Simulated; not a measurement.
# Na2Sc2Se4, r2SCAN: a self-consistent calculation at fixed positions

Program: an electronic-structure code (development build), plane waves with its own PAW datasets. The cell is disordered. It was generated, and needn't be a real material.

## Input

Lengths are in Å, energies in eV and positions fractional. Keys for the starting density, mixing and convergence are left out.

```yaml
crystal:
  lattice:
    - [6.374757, 0.353353, 0.466622]
    - [-0.096809, 5.819886, -0.168568]
    - [-1.514772, 1.145146, 5.508909]
  atoms:
    - { symbol: Na, position: [0.758906, 0.479839, 0.706778] }
    - { symbol: Na, position: [0.224819, 0.791829, 0.313452] }
    - { symbol: Sc, position: [0.339628, 0.077864, 0.753363] }
    - { symbol: Sc, position: [0.987357, 0.309109, 0.268443] }
    - { symbol: Se, position: [0.808968, 0.958578, 0.816046] }
    - { symbol: Se, position: [0.219019, 0.559236, 0.822888] }
    - { symbol: Se, position: [0.629357, 0.993089, 0.227553] }
    - { symbol: Se, position: [0.52504, 0.445397, 0.208148] }
kpoints:
  mp_grid: { grid: [3, 3, 3], shift: [0.5, 0.5, 0.5] }
magnetization:
  spin_polarized: false
scf:
  occupations: { method: fermi_dirac }
  lower_state_search: "off"
hamiltonian:
  pseudopotentials: { kind: paw }
  xc: r2scan
basis:
  ecutwfc: 500
```

## Result

- Free energy: -29174.3496 eV per cell, -3646.7937 eV per atom (its zero depends on the PAW datasets)
- Energy extrapolated to zero smearing: -29174.2729 eV per cell
- Valence electrons: 104
- k-points at the start of the run: 14
- Spin: not polarised

Electrons near each atom are the smooth valence density's integral over a sphere (radii in Å: Na 1.40, Sc 1.40, Se 1.40). The spheres may overlap, only waves up to 11 Å⁻¹ are summed, and the values aren't ionic charges.

| Atom | Electrons |
|---|---|
| Na 1 | 8.27 |
| Na 2 | 8.27 |
| Sc 3 | 9.18 |
| Sc 4 | 9.22 |
| Se 5 | 14.87 |
| Se 6 | 14.97 |
| Se 7 | 14.87 |
| Se 8 | 14.94 |

Long-wave Fourier components of the smooth valence density, as its integral over the cell times exp(-iG·r), in electrons:

| h k l | d, Å | Re | Im |
|---|---|---|---|
| 1 0 0 | 6.283 | -10.2 | 5.18 |
| 0 1 0 | 5.721 | 0.18 | -1.21 |
| 0 0 1 | 5.636 | 11.4 | -1.52 |
| 1 0 -1 | 4.654 | -8.69 | -13.8 |
| 0 1 1 | 4.442 | -7.20 | 1.28 |
| 1 1 0 | 4.385 | 6.03 | 17.7 |
| 1 -1 0 | 4.090 | -8.30 | 13.7 |
| 1 0 1 | 3.850 | 1.36 | 16.8 |
| 1 -1 -1 | 3.800 | 1.98 | 4.97 |
| 0 1 -1 | 3.691 | 6.43 | 0.65 |
| 1 1 1 | 3.476 | -7.81 | 4.88 |
| 1 1 -1 | 3.446 | 8.82 | 24.4 |
| 2 0 0 | 3.141 | -18.3 | -5.90 |
| 2 0 -1 | 2.994 | 22.7 | 34.5 |

This state isn't known to be the ground state.
